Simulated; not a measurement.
# CdBa2ZnO6, a composed functional: a self-consistent calculation at fixed positions

Program: an electronic-structure code (development build), plane waves with its own PAW datasets. The cell is a known structure type with other elements put in, then strained and with its atoms displaced. It was generated, and needn't be a real material.

## Input

Lengths are in Å, energies in eV and positions fractional. Keys for the starting density, mixing and convergence are left out.

```yaml
crystal:
  lattice:
    - [-0.003164, 4.201263, 4.201808]
    - [4.200019, -0.002593, 4.201237]
    - [4.194084, 4.194757, 0.003342]
  atoms:
    - { symbol: Cd, position: [0.011917, 0.997892, 0.989994] }
    - { symbol: Ba, position: [0.257852, 0.247824, 0.235587] }
    - { symbol: Ba, position: [0.752908, 0.770211, 0.737551] }
    - { symbol: Zn, position: [0.508509, 0.502368, 0.491514] }
    - { symbol: O, position: [0.76641, 0.245347, 0.214189] }
    - { symbol: O, position: [0.258882, 0.769253, 0.216499] }
    - { symbol: O, position: [0.238863, 0.772659, 0.758434] }
    - { symbol: O, position: [0.789421, 0.256342, 0.76968] }
    - { symbol: O, position: [0.215568, 0.232667, 0.773714] }
    - { symbol: O, position: [0.786617, 0.768043, 0.202982] }
kpoints:
  mp_grid: { grid: [4, 4, 4], shift: [0.5, 0.5, 0.0] }
magnetization:
  spin_polarized: false
scf:
  occupations: { method: methfessel_paxton, width: 0.1522 }
  lower_state_search: "off"
hamiltonian:
  pseudopotentials: { kind: paw }
  xc:
    exchange: { pbe: { weight: 1.0, kappa: 0.603, mu: 0.2547 } }
    correlation: { pbe: { weight: 1.0, beta: 0.0406 } }
basis:
  ecutwfc: 420
```

## Result

- Free energy: -27023.3077 eV per cell, -2702.3308 eV per atom (its zero depends on the PAW datasets)
- Energy extrapolated to zero smearing: -27023.3058 eV per cell
- Valence electrons: 88
- k-points at the start of the run: 32
- Spin: not polarised

Electrons near each atom are the smooth valence density's integral over a sphere (radii in Å: Cd 1.40, Ba 1.40, Zn 1.40, O 0.95). The spheres may overlap, only waves up to 11 Å⁻¹ are summed, and the values aren't ionic charges.

| Atom | Electrons |
|---|---|
| Cd 1 | 20.32 |
| Ba 2 | 7.35 |
| Ba 3 | 7.35 |
| Zn 4 | 10.95 |
| O 5 | 5.55 |
| O 6 | 5.56 |
| O 7 | 5.59 |
| O 8 | 5.59 |
| O 9 | 5.61 |
| O 10 | 5.59 |

Long-wave Fourier components of the smooth valence density, as its integral over the cell times exp(-iG·r), in electrons:

| h k l | d, Å | Re | Im |
|---|---|---|---|
| 1 0 0 | 4.853 | 10.7 | -0.90 |
| 0 1 0 | 4.852 | 10.0 | 0.26 |
| 1 1 1 | 4.848 | 10.9 | -0.18 |
| 0 0 1 | 4.843 | 12.3 | 0.87 |
| 1 1 0 | 4.200 | 25.1 | -3.72 |
| 1 0 1 | 4.199 | 25.2 | 1.78 |
| 0 1 1 | 4.199 | 24.9 | 1.32 |
| 1 -1 0 | 2.972 | 19.3 | -1.10 |
| 2 1 1 | 2.971 | 20.5 | 0.52 |
| 1 2 1 | 2.970 | 19.1 | -2.95 |
| 1 0 -1 | 2.968 | 19.9 | -3.66 |
| 0 1 -1 | 2.968 | 19.7 | -1.68 |
| 1 1 2 | 2.966 | 20.1 | 3.24 |
| 2 0 1 | 2.534 | 3.51 | 0.22 |

This state isn't known to be the ground state.
